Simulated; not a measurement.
# Mn4Ge4Pb4, PBE: a self-consistent calculation at fixed positions

Program: an electronic-structure code (development build), plane waves with its own PAW datasets. The cell is a known structure type with other elements put in, at an estimated volume. It was generated, and needn't be a real material.

## Input

Lengths are in Å, energies in eV and positions fractional. Keys for the starting density, mixing and convergence are left out.

```yaml
crystal:
  lattice:
    - [7.326392, 0.0, 0.0]
    - [0.0, 4.276593, 0.0]
    - [0.0, 0.0, 8.504055]
  atoms:
    - { symbol: Mn, position: [0.156, 0.25, 0.065] }
    - { symbol: Mn, position: [0.344, 0.75, 0.565] }
    - { symbol: Mn, position: [0.656, 0.25, 0.435] }
    - { symbol: Mn, position: [0.844, 0.75, 0.935] }
    - { symbol: Ge, position: [0.271, 0.25, 0.365] }
    - { symbol: Ge, position: [0.229, 0.75, 0.865] }
    - { symbol: Ge, position: [0.771, 0.25, 0.135] }
    - { symbol: Ge, position: [0.729, 0.75, 0.635] }
    - { symbol: Pb, position: [0.021, 0.25, 0.675] }
    - { symbol: Pb, position: [0.479, 0.75, 0.175] }
    - { symbol: Pb, position: [0.521, 0.25, 0.825] }
    - { symbol: Pb, position: [0.979, 0.75, 0.325] }
kpoints:
  mp_grid: { grid: [3, 4, 2], shift: [0.0, 0.5, 0.5] }
magnetization:
  spin_polarized: false
scf:
  occupations: { method: gaussian, width: 0.0419 }
  lower_state_search: "off"
hamiltonian:
  pseudopotentials: { kind: paw }
  xc: pbe
basis:
  ecutwfc: 420
```

## Result

- Free energy: -80391.7105 eV per cell, -6699.3092 eV per atom (its zero depends on the PAW datasets)
- Energy extrapolated to zero smearing: -80391.6921 eV per cell
- Valence electrons: 172
- k-points at the start of the run: 4
- Spin: not polarised

Electrons near each atom are the smooth valence density's integral over a sphere (radii in Å: Mn 1.40, Ge 1.40, Pb 1.40). The spheres may overlap, only waves up to 11 Å⁻¹ are summed, and the values aren't ionic charges.

| Atom | Electrons |
|---|---|
| Mn 1 | 14.03 |
| Mn 2 | 14.03 |
| Mn 3 | 14.03 |
| Mn 4 | 14.03 |
| Ge 5 | 12.81 |
| Ge 6 | 12.81 |
| Ge 7 | 12.81 |
| Ge 8 | 12.81 |
| Pb 9 | 11.98 |
| Pb 10 | 11.98 |
| Pb 11 | 11.98 |
| Pb 12 | 11.98 |

Long-wave Fourier components of the smooth valence density, as its integral over the cell times exp(-iG·r), in electrons:

| h k l | d, Å | Re | Im |
|---|---|---|---|
| 1 0 1 | 5.551 | 11.1 | 0.00 |
| 1 0 -1 | 5.551 | 11.1 | 0.00 |
| 0 0 2 | 4.252 | 4.70 | 0.00 |
| 0 1 1 | 3.821 | -18.5 | 0.00 |
| 0 1 -1 | 3.821 | 18.5 | 0.00 |
| 1 0 2 | 3.678 | 10.3 | 0.00 |
| 1 0 -2 | 3.678 | -10.3 | 0.00 |
| 2 0 0 | 3.663 | -24.3 | 0.00 |
| 1 1 1 | 3.388 | -4.94 | 0.00 |
| 1 1 -1 | 3.388 | -4.94 | 0.00 |
| 1 -1 1 | 3.388 | 4.94 | 0.00 |
| 1 -1 -1 | 3.388 | 4.94 | 0.00 |
| 2 0 1 | 3.364 | -0.51 | 0.00 |
| 2 0 -1 | 3.364 | 0.51 | 0.00 |

This state isn't known to be the ground state.
